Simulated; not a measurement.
# Al4V8O16, PBE: a self-consistent calculation at fixed positions

Program: an electronic-structure code (development build), plane waves with its own PAW datasets. The cell is strained, with displaced atoms. It was generated, and needn't be a real material.

## Input

Lengths are in Å, energies in eV and positions fractional. Keys for the starting density, mixing and convergence are left out.

```yaml
crystal:
  lattice:
    - [-8.210861, 4.072298, 3.984711]
    - [4.140763, 0.017444, 4.037932]
    - [4.125306, 4.079149, 0.032901]
  atoms:
    - { symbol: Al, position: [0.998488, 0.999036, 0.999157] }
    - { symbol: Al, position: [0.501609, 0.497087, 0.506127] }
    - { symbol: Al, position: [0.124995, 0.372246, 0.373982] }
    - { symbol: Al, position: [0.626532, 0.874417, 0.877705] }
    - { symbol: V, position: [0.31182, 0.931923, 0.946049] }
    - { symbol: V, position: [0.810516, 0.42975, 0.441358] }
    - { symbol: V, position: [0.060443, 0.681738, 0.687488] }
    - { symbol: V, position: [0.562322, 0.188464, 0.179002] }
    - { symbol: V, position: [0.307386, 0.92914, 0.443333] }
    - { symbol: V, position: [0.815238, 0.4348, 0.945644] }
    - { symbol: V, position: [0.309472, 0.439468, 0.943392] }
    - { symbol: V, position: [0.812193, 0.933175, 0.438002] }
    - { symbol: O, position: [0.188236, 0.562808, 0.563155] }
    - { symbol: O, position: [0.691185, 0.059056, 0.075686] }
    - { symbol: O, position: [0.192291, 0.055749, 0.063008] }
    - { symbol: O, position: [0.685957, 0.563263, 0.565345] }
    - { symbol: O, position: [0.186988, 0.57075, 0.047879] }
    - { symbol: O, position: [0.689712, 0.06719, 0.553967] }
    - { symbol: O, position: [0.441811, 0.818572, 0.306711] }
    - { symbol: O, position: [0.940793, 0.317421, 0.806908] }
    - { symbol: O, position: [0.438395, 0.81031, 0.8271] }
    - { symbol: O, position: [0.934665, 0.30292, 0.309044] }
    - { symbol: O, position: [0.433974, 0.315408, 0.303025] }
    - { symbol: O, position: [0.939314, 0.80768, 0.815086] }
    - { symbol: O, position: [0.191086, 0.056959, 0.561434] }
    - { symbol: O, position: [0.686844, 0.56087, 0.066847] }
    - { symbol: O, position: [0.443314, 0.312297, 0.814681] }
    - { symbol: O, position: [0.935273, 0.816298, 0.303246] }
kpoints:
  mp_grid: { grid: [2, 4, 4], shift: [0.5, 0.0, 0.0] }
magnetization:
  spin_polarized: false
scf:
  occupations: { method: fermi_dirac }
  lower_state_search: "off"
hamiltonian:
  pseudopotentials: { kind: paw }
  xc: pbe
basis:
  ecutwfc: 420
```

## Result

- Free energy: -34552.5949 eV per cell, -1234.0212 eV per atom (its zero depends on the PAW datasets)
- Energy extrapolated to zero smearing: -34552.2783 eV per cell
- Valence electrons: 212
- k-points at the start of the run: 16
- Spin: not polarised

Electrons near each atom are the smooth valence density's integral over a sphere (radii in Å: Al 1.40, V 1.40, O 0.95). The spheres may overlap, only waves up to 11 Å⁻¹ are summed, and the values aren't ionic charges.

| Atom | Electrons |
|---|---|
| Al 1 | 4.33 |
| Al 2 | 4.41 |
| Al 3 | 3.98 |
| Al 4 | 4.12 |
| V 5 | 13.05 |
| V 6 | 12.92 |
| V 7 | 13.03 |
| V 8 | 13.03 |
| V 9 | 12.94 |
| V 10 | 12.95 |
| V 11 | 12.98 |
| V 12 | 13.05 |
| O 13 | 5.84 |
| O 14 | 5.85 |
| O 15 | 5.84 |
| O 16 | 5.85 |
| O 17 | 5.87 |
| O 18 | 5.84 |
| O 19 | 5.84 |
| O 20 | 5.86 |
| O 21 | 5.83 |
| O 22 | 5.85 |
| O 23 | 5.82 |
| O 24 | 5.84 |
| O 25 | 5.84 |
| O 26 | 5.85 |
| O 27 | 5.85 |
| O 28 | 5.85 |

Long-wave Fourier components of the smooth valence density, as the integral over the cell of the density times exp(-iG·r), in electrons:

| h k l | d, Å | Re | Im |
|---|---|---|---|
| 1 0 0 | 9.372 | 0.45 | 0.13 |
| 1 -1 -1 | 4.972 | -1.35 | 0.52 |
| 0 0 1 | 4.902 | 1.99 | -1.32 |
| 0 1 0 | 4.866 | -0.29 | 0.98 |
| 0 1 1 | 4.729 | -27.4 | -28.0 |
| 1 -1 0 | 4.701 | -28.4 | -26.4 |
| 2 0 0 | 4.686 | -27.7 | 26.6 |
| 1 0 -1 | 4.677 | -28.3 | -28.4 |
| 2 -1 -1 | 4.119 | 2.79 | 0.06 |
| 1 0 1 | 4.073 | -0.03 | 0.00 |
| 1 1 0 | 4.016 | 1.77 | 0.05 |
| 2 -1 0 | 3.752 | -1.41 | 0.95 |
| 1 1 1 | 3.733 | -0.76 | -0.42 |
| 2 0 -1 | 3.712 | 0.54 | -0.42 |

This state isn't known to be the ground state.
